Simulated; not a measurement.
# Ti2N2Br2, a composed functional: a self-consistent calculation at fixed positions

Program: an electronic-structure code (development build), plane waves with its own PAW datasets. The cell is strained, with displaced atoms. It was generated, and needn't be a real material.

## Input

Lengths are in Å, energies in eV and positions fractional. Keys for the starting density, mixing and convergence are left out.

```yaml
crystal:
  lattice:
    - [3.802047, -0.053683, -0.021962]
    - [-0.045782, 3.339744, -0.024785]
    - [-0.046596, -0.061662, 8.095496]
  atoms:
    - { symbol: Ti, position: [0.985523, 0.486175, 0.079173], spin: 1.0 }
    - { symbol: Ti, position: [0.536552, 0.991786, 0.922275], spin: 1.0 }
    - { symbol: "N", position: [0.030842, 0.013103, 0.938378] }
    - { symbol: "N", position: [0.472492, 0.503621, 0.044477] }
    - { symbol: Br, position: [0.972957, 0.993181, 0.314284] }
    - { symbol: Br, position: [0.488085, 0.506126, 0.662835] }
kpoints:
  mp_grid: { grid: [3, 3, 1], shift: [0, 0, 0] }
magnetization:
  spin_polarized: true
scf:
  occupations: { method: fermi_dirac, width: 0.0375 }
hamiltonian:
  pseudopotentials: { kind: paw }
  xc:
    exchange: pbe
    correlation: pbe
    exx: { coeff: 0.338, omega: 0.194 }
basis:
  ecutwfc: 420
```

## Result

The hybrid ran on the mesh above. Its free energy and density were then corrected to a 5×5×3 mesh, by adding the change that a PBE run showed between the two meshes.

- Free energy: -11344.8631 eV per cell, -1890.8105 eV per atom (its zero depends on the PAW datasets)
- Valence electrons: 48
- k-points at the start of the run: 5
- Spin: collinear, with every site's spin moment under 0.01 μB

Electrons near each atom are the smooth valence density's integral over a sphere (radii in Å: Ti 1.40, N 1.02, Br 1.40). The spheres may overlap, only waves up to 11 Å⁻¹ are summed, and the values aren't ionic charges.

| Atom | Electrons |
|---|---|
| Ti 1 | 11.84 |
| Ti 2 | 11.93 |
| N 3 | 5.15 |
| N 4 | 5.21 |
| Br 5 | 6.18 |
| Br 6 | 6.12 |

Long-wave Fourier components of the smooth valence density, as the integral over the cell of the density times exp(-iG·r), in electrons:

| h k l | d, Å | Re | Im |
|---|---|---|---|
| 0 0 1 | 8.094 | 22.5 | 0.05 |
| 0 0 2 | 4.047 | 11.0 | -0.19 |
| 1 0 0 | 3.801 | 0.12 | 1.59 |
| 1 0 -1 | 3.456 | 0.08 | 11.9 |
| 1 0 1 | 3.425 | 0.82 | -10.2 |
| 0 1 0 | 3.338 | -0.01 | -0.21 |
| 0 1 -1 | 3.103 | 0.63 | -4.31 |
| 0 1 1 | 3.070 | -0.03 | 3.28 |
| 1 0 -2 | 2.787 | 0.05 | 3.38 |
| 1 0 2 | 2.754 | -2.04 | -3.21 |
| 0 0 3 | 2.698 | 9.20 | 1.53 |
| 0 1 -2 | 2.595 | -0.30 | -17.9 |
| 0 1 2 | 2.556 | -1.26 | 16.9 |
| 1 -1 0 | 2.544 | -2.26 | 2.44 |

This state isn't known to be the ground state. A hybrid can settle in a wrong state on a partly filled d or f shell, so these values are doubtful.
